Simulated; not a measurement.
# S4Cl4Hg6, LDA: a self-consistent calculation at fixed positions

Program: an electronic-structure code (development build), plane waves with its own PAW datasets. The cell is a known structure type with other elements put in, at an estimated volume. It was generated, and needn't be a real material.

## Input

Lengths are in Å, energies in eV and positions fractional. Keys for the starting density, mixing and convergence are left out.

```yaml
crystal:
  lattice:
    - [-4.50468, 4.50468, 4.50468]
    - [4.50468, -4.50468, 4.50468]
    - [4.50468, 4.50468, -4.50468]
  atoms:
    - { symbol: S, position: [0.548, 0.548, 0.548] }
    - { symbol: S, position: [0.5, 0.0, 0.952] }
    - { symbol: S, position: [0.952, 0.5, 0.0] }
    - { symbol: S, position: [0.0, 0.952, 0.5] }
    - { symbol: Cl, position: [0.028, 0.028, 0.028] }
    - { symbol: Cl, position: [0.5, 0.0, 0.472] }
    - { symbol: Cl, position: [0.472, 0.5, 0.0] }
    - { symbol: Cl, position: [0.0, 0.472, 0.5] }
    - { symbol: Hg, position: [0.25, 0.555, 0.305] }
    - { symbol: Hg, position: [0.75, 0.945, 0.195] }
    - { symbol: Hg, position: [0.305, 0.25, 0.555] }
    - { symbol: Hg, position: [0.195, 0.75, 0.945] }
    - { symbol: Hg, position: [0.555, 0.305, 0.25] }
    - { symbol: Hg, position: [0.945, 0.195, 0.75] }
kpoints:
  mp_grid: { grid: [3, 3, 3], shift: [0.0, 0.0, 0.0] }
magnetization:
  spin_polarized: false
scf:
  occupations: { method: fermi_dirac }
  lower_state_search: "off"
hamiltonian:
  pseudopotentials: { kind: paw }
  xc: lda
basis:
  ecutwfc: 420
```

## Result

- Free energy: -88793.8438 eV per cell, -6342.4174 eV per atom (its zero depends on the PAW datasets)
- Energy extrapolated to zero smearing: -88793.8437 eV per cell
- Valence electrons: 172
- k-points at the start of the run: 4
- Spin: not polarised

Electrons near each atom are the smooth valence density's integral over a sphere (radii in Å: S 1.32, Cl 1.28, Hg 1.40). The spheres may overlap, only waves up to 11 Å⁻¹ are summed, and the values aren't ionic charges.

| Atom | Electrons |
|---|---|
| S 1 | 5.18 |
| S 2 | 5.18 |
| S 3 | 5.18 |
| S 4 | 5.18 |
| Cl 5 | 6.11 |
| Cl 6 | 6.11 |
| Cl 7 | 6.11 |
| Cl 8 | 6.11 |
| Hg 9 | 18.51 |
| Hg 10 | 18.51 |
| Hg 11 | 18.51 |
| Hg 12 | 18.51 |
| Hg 13 | 18.51 |
| Hg 14 | 18.51 |

Long-wave Fourier components of the smooth valence density, as its integral over the cell times exp(-iG·r), in electrons:

| h k l | d, Å | Re | Im |
|---|---|---|---|
| 0 0 1 | 6.371 | 0.00 | -20.5 |
| 0 1 0 | 6.371 | 0.00 | -20.5 |
| 0 1 -1 | 6.371 | 0.00 | 20.5 |
| 1 0 0 | 6.371 | 0.00 | -20.5 |
| 1 0 -1 | 6.371 | 0.00 | -20.5 |
| 1 -1 0 | 6.371 | 0.00 | 20.5 |
| 1 1 -1 | 4.505 | -19.7 | 0.00 |
| 1 -1 1 | 4.505 | -19.7 | 0.00 |
| 1 -1 -1 | 4.505 | -19.7 | 0.00 |
| 0 1 -2 | 3.678 | 17.4 | 33.3 |
| 0 2 -1 | 3.678 | -17.4 | 33.3 |
| 1 0 1 | 3.678 | 17.4 | 33.3 |
| 1 1 0 | 3.678 | 17.4 | 33.3 |
| 0 1 1 | 3.678 | 17.4 | 33.3 |

This state isn't known to be the ground state.
